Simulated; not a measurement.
# Ga2N2, HSE06 with spin-orbit coupling: a self-consistent calculation at fixed positions

Program: an electronic-structure code (development build), plane waves with its own PAW datasets. The cell matches entry 9008868 of the Crystallography Open Database, at 0.993 times its volume per atom.

## Input

Lengths are in Å, energies in eV and positions fractional. Keys for the starting density, mixing and convergence are left out.

```yaml
crystal:
  lattice:
    - [1.586389, 2.747706, 0.0]
    - [-1.586389, 2.747706, 0.0]
    - [0.0, 0.0, 5.154268]
  atoms:
    - { symbol: Ga, position: [0.33333, 0.33334, 0.0] }
    - { symbol: Ga, position: [0.66666, 0.66667, 0.5] }
    - { symbol: "N", position: [0.33333, 0.33334, 0.385] }
    - { symbol: "N", position: [0.66666, 0.66667, 0.885] }
kpoints:
  mp_grid: { grid: [4, 4, 2], shift: [0, 0, 0] }
magnetization:
  noncollinear: true
  spin_orbit: true
scf:
  occupations: { method: gaussian, width: 0.018 }
hamiltonian:
  pseudopotentials: { kind: paw_fr }
  xc: hse06
basis:
  ecutwfc: 420
```

## Result

The hybrid ran on the mesh above. Its free energy and density were then corrected to a 7×7×4 mesh, by adding the change that a PBE run showed between the two meshes.

- Free energy: -8335.5987 eV per cell, -2083.8997 eV per atom (its zero depends on the PAW datasets)
- Valence electrons: 36
- k-points at the start of the run: 8
- Spin: spinor wavefunctions, with every site's spin moment under 0.01 μB

Electrons near each atom are the smooth valence density's integral over a sphere (radii in Å: Ga 1.40, N 1.02). The spheres may overlap, only waves up to 11 Å⁻¹ are summed, and the values aren't ionic charges.

| Atom | Electrons |
|---|---|
| Ga 1 | 13.04 |
| Ga 2 | 13.04 |
| N 3 | 5.06 |
| N 4 | 5.06 |

Long-wave Fourier components of the smooth valence density, as its integral over the cell times exp(-iG·r), in electrons:

| h k l | d, Å | Re | Im |
|---|---|---|---|
| 1 0 0 | 2.748 | -11.9 | 0.00 |
| 0 1 0 | 2.748 | -11.9 | 0.00 |
| 1 1 0 | 2.748 | -11.9 | 0.00 |
| 0 0 2 | 2.577 | 17.4 | 6.10 |
| 0 1 1 | 2.425 | -3.26 | -10.2 |
| 0 1 -1 | 2.425 | 3.26 | -10.2 |
| 1 0 1 | 2.425 | -3.26 | -10.2 |
| 1 0 -1 | 2.425 | 3.26 | -10.2 |
| 1 1 1 | 2.425 | 3.26 | 10.2 |
| 1 1 -1 | 2.425 | -3.26 | 10.2 |
| 0 1 2 | 1.880 | -6.93 | -1.79 |
| 0 1 -2 | 1.880 | -6.93 | 1.79 |
| 1 0 2 | 1.880 | -6.93 | -1.79 |
| 1 0 -2 | 1.880 | -6.93 | 1.79 |

This state isn't known to be the ground state.
